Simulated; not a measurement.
# O, PBE: a self-consistent calculation at fixed positions

Program: an electronic-structure code (development build), plane waves with its own PAW datasets. The system is an isolated atom, molecule or cluster in a periodic box.

## Input

Lengths are in Å, energies in eV and positions fractional. Keys for the starting density, mixing and convergence are left out.

```yaml
crystal:
  lattice:
    - [9.131216, 0.0, 0.0]
    - [0.0, 8.782833, 0.0]
    - [0.0, 0.0, 7.497445]
  atoms:
    - { symbol: O, position: [0.907831, 0.377855, 0.403271] }
kpoints:
  mp_grid: { grid: [1, 1, 1], shift: [0.0, 0.0, 0.0] }
magnetization:
  spin_polarized: false
scf:
  occupations: { method: fermi_dirac }
  lower_state_search: "off"
hamiltonian:
  pseudopotentials: { kind: paw }
  xc: pbe
basis:
  ecutwfc: 420
```

## Result

- Free energy: -560.3390 eV per cell, -560.3390 eV per atom (its zero depends on the PAW datasets)
- Energy extrapolated to zero smearing: -560.1480 eV per cell
- Valence electrons: 6
- k-points at the start of the run: 1
- Spin: not polarised

Electrons near each atom are the smooth valence density's integral over a sphere (radii in Å: O 0.95). The spheres may overlap, only waves up to 11 Å⁻¹ are summed, and the values aren't ionic charges.

| Atom | Electrons |
|---|---|
| O 1 | 5.00 |

Long-wave Fourier components of the smooth valence density, as its integral over the cell times exp(-iG·r), in electrons:

| h k l | d, Å | Re | Im |
|---|---|---|---|
| 1 0 0 | 9.131 | 4.81 | 3.15 |
| 0 1 0 | 8.783 | -4.12 | -3.98 |
| 0 0 1 | 7.497 | -4.62 | -3.22 |
| 1 1 0 | 6.330 | -1.22 | -5.36 |
| 1 -1 0 | 6.330 | -5.40 | 1.03 |
| 1 0 1 | 5.795 | -2.02 | -5.01 |
| 1 0 -1 | 5.795 | -5.41 | 0.15 |
| 0 1 1 | 5.702 | 1.05 | 5.28 |
| 0 1 -1 | 5.702 | 5.32 | 0.86 |
| 1 1 1 | 4.837 | -1.94 | 4.80 |
| 1 1 -1 | 4.837 | 3.83 | 3.48 |
| 1 -1 1 | 4.837 | 4.73 | 2.11 |
| 1 -1 -1 | 4.837 | 3.62 | -3.70 |
| 2 0 0 | 4.566 | 2.04 | 4.66 |

This state isn't known to be the ground state.
